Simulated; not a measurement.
# Ca2Sb2Cu2, PBE: a self-consistent calculation at fixed positions

Program: an electronic-structure code (development build), plane waves with its own PAW datasets. The cell matches entry 1540131 of the Crystallography Open Database, at 0.985 times its volume per atom.

## Input

Lengths are in Å, energies in eV and positions fractional. Keys for the starting density, mixing and convergence are left out.

```yaml
crystal:
  lattice:
    - [4.429238, 0.0, 0.0]
    - [-2.214619, 3.835834, 0.0]
    - [0.0, 0.0, 8.106173]
  atoms:
    - { symbol: Ca, position: [0.0, 0.0, 0.0] }
    - { symbol: Ca, position: [0.0, 0.0, 0.5] }
    - { symbol: Sb, position: [0.3333, 0.6667, 0.75] }
    - { symbol: Sb, position: [0.6666, 0.3333, 0.25] }
    - { symbol: Cu, position: [0.3333, 0.6667, 0.25] }
    - { symbol: Cu, position: [0.6666, 0.3333, 0.75] }
kpoints:
  mp_grid: { grid: [5, 5, 3], shift: [0.0, 0.0, 0.0] }
magnetization:
  spin_polarized: false
scf:
  occupations: { method: fermi_dirac }
  lower_state_search: "off"
hamiltonian:
  pseudopotentials: { kind: paw }
  xc: pbe
basis:
  ecutwfc: 420
```

## Result

- Free energy: -29857.0477 eV per cell, -4976.1746 eV per atom (its zero depends on the PAW datasets)
- Energy extrapolated to zero smearing: -29857.0303 eV per cell
- Valence electrons: 88
- k-points at the start of the run: 18
- Spin: not polarised

Electrons near each atom are the smooth valence density's integral over a sphere (radii in Å: Ca 1.40, Sb 1.40, Cu 1.40). The spheres may overlap, only waves up to 11 Å⁻¹ are summed, and the values aren't ionic charges.

| Atom | Electrons |
|---|---|
| Ca 1 | 8.48 |
| Ca 2 | 8.48 |
| Sb 3 | 13.34 |
| Sb 4 | 13.34 |
| Cu 5 | 18.62 |
| Cu 6 | 18.62 |

Long-wave Fourier components of the smooth valence density, as its integral over the cell times exp(-iG·r), in electrons:

| h k l | d, Å | Re | Im |
|---|---|---|---|
| 0 0 2 | 4.053 | -40.6 | 0.00 |
| 0 1 0 | 3.836 | -13.3 | 0.00 |
| 1 0 0 | 3.836 | -13.3 | -0.01 |
| 1 -1 0 | 3.836 | -13.3 | -0.01 |
| 0 1 1 | 3.467 | 9.51 | 0.00 |
| 0 1 -1 | 3.467 | -9.51 | 0.00 |
| 1 0 1 | 3.467 | -9.50 | 0.00 |
| 1 0 -1 | 3.467 | 9.50 | 0.00 |
| 1 -1 1 | 3.467 | 9.50 | 0.00 |
| 1 -1 -1 | 3.467 | -9.50 | 0.00 |
| 0 1 2 | 2.786 | 32.8 | 0.00 |
| 0 1 -2 | 2.786 | 32.8 | 0.00 |
| 1 0 2 | 2.786 | 32.9 | 0.01 |
| 1 0 -2 | 2.786 | 32.9 | 0.01 |

This state isn't known to be the ground state.
